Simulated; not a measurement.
# SnO3Ca, r2SCAN: a self-consistent calculation at fixed positions

Program: an electronic-structure code (development build), plane waves with its own PAW datasets. The cell is a slab in vacuum. It was generated, and needn't be a real material.

## Input

Lengths are in Å, energies in eV and positions fractional. Keys for the starting density, mixing and convergence are left out.

```yaml
crystal:
  lattice:
    - [3.814565, 0.0, 0.0]
    - [0.215865, 5.321638, 0.0]
    - [0.0, 0.0, 18.48904983]
  atoms:
    - { symbol: Sn, position: [0.987533, 0.097667, 0.47311864] }
    - { symbol: O, position: [0.466588, 0.366787, 0.5351736] }
    - { symbol: O, position: [0.398044, 0.881294, 0.54026843] }
    - { symbol: O, position: [0.983952, 0.586994, 0.45973158] }
    - { symbol: Ca, position: [0.503996, 0.597567, 0.46029479] }
kpoints:
  mp_grid: { grid: [5, 4, 1], shift: [0.5, 0.0, 0.0] }
magnetization:
  spin_polarized: false
scf:
  occupations: { method: cold, width: 0.2179 }
  lower_state_search: "off"
hamiltonian:
  pseudopotentials: { kind: paw }
  xc: r2scan
efield:
  axis: 3
  dipole_correction: true
basis:
  ecutwfc: 500
```

## Result

- Free energy: -9558.6357 eV per cell, -1911.7271 eV per atom (its zero depends on the PAW datasets)
- Energy extrapolated to zero smearing: -9558.6292 eV per cell
- Valence electrons: 42
- k-points at the start of the run: 11
- Spin: not polarised

Electrons near each atom are the smooth valence density's integral over a sphere (radii in Å: Sn 1.40, O 0.95, Ca 1.40). The spheres may overlap, only waves up to 11 Å⁻¹ are summed, and the values aren't ionic charges.

| Atom | Electrons |
|---|---|
| Sn 1 | 11.89 |
| O 2 | 5.46 |
| O 3 | 5.40 |
| O 4 | 5.67 |
| Ca 5 | 9.89 |

Long-wave Fourier components of the smooth valence density, as its integral over the cell times exp(-iG·r), in electrons:

| h k l | d, Å | Re | Im |
|---|---|---|---|
| 0 0 1 | 18.489 | -40.4 | -3.26 |
| 0 0 2 | 9.245 | 35.8 | 6.04 |
| 0 0 3 | 6.163 | -29.1 | -8.00 |
| 0 1 0 | 5.322 | -1.79 | 0.69 |
| 0 1 1 | 5.114 | 2.33 | 0.87 |
| 0 1 -1 | 5.114 | 0.92 | -1.95 |
| 0 0 4 | 4.622 | 21.3 | 9.05 |
| 0 1 2 | 4.612 | -2.47 | -2.49 |
| 0 1 -2 | 4.612 | 0.17 | 2.74 |
| 0 1 3 | 4.028 | 2.18 | 3.94 |
| 0 1 -3 | 4.028 | -1.35 | -2.95 |
| 1 0 0 | 3.811 | -1.02 | -2.60 |
| 1 0 1 | 3.733 | 2.20 | -0.91 |
| 1 0 -1 | 3.733 | -0.41 | 5.90 |

This state isn't known to be the ground state.
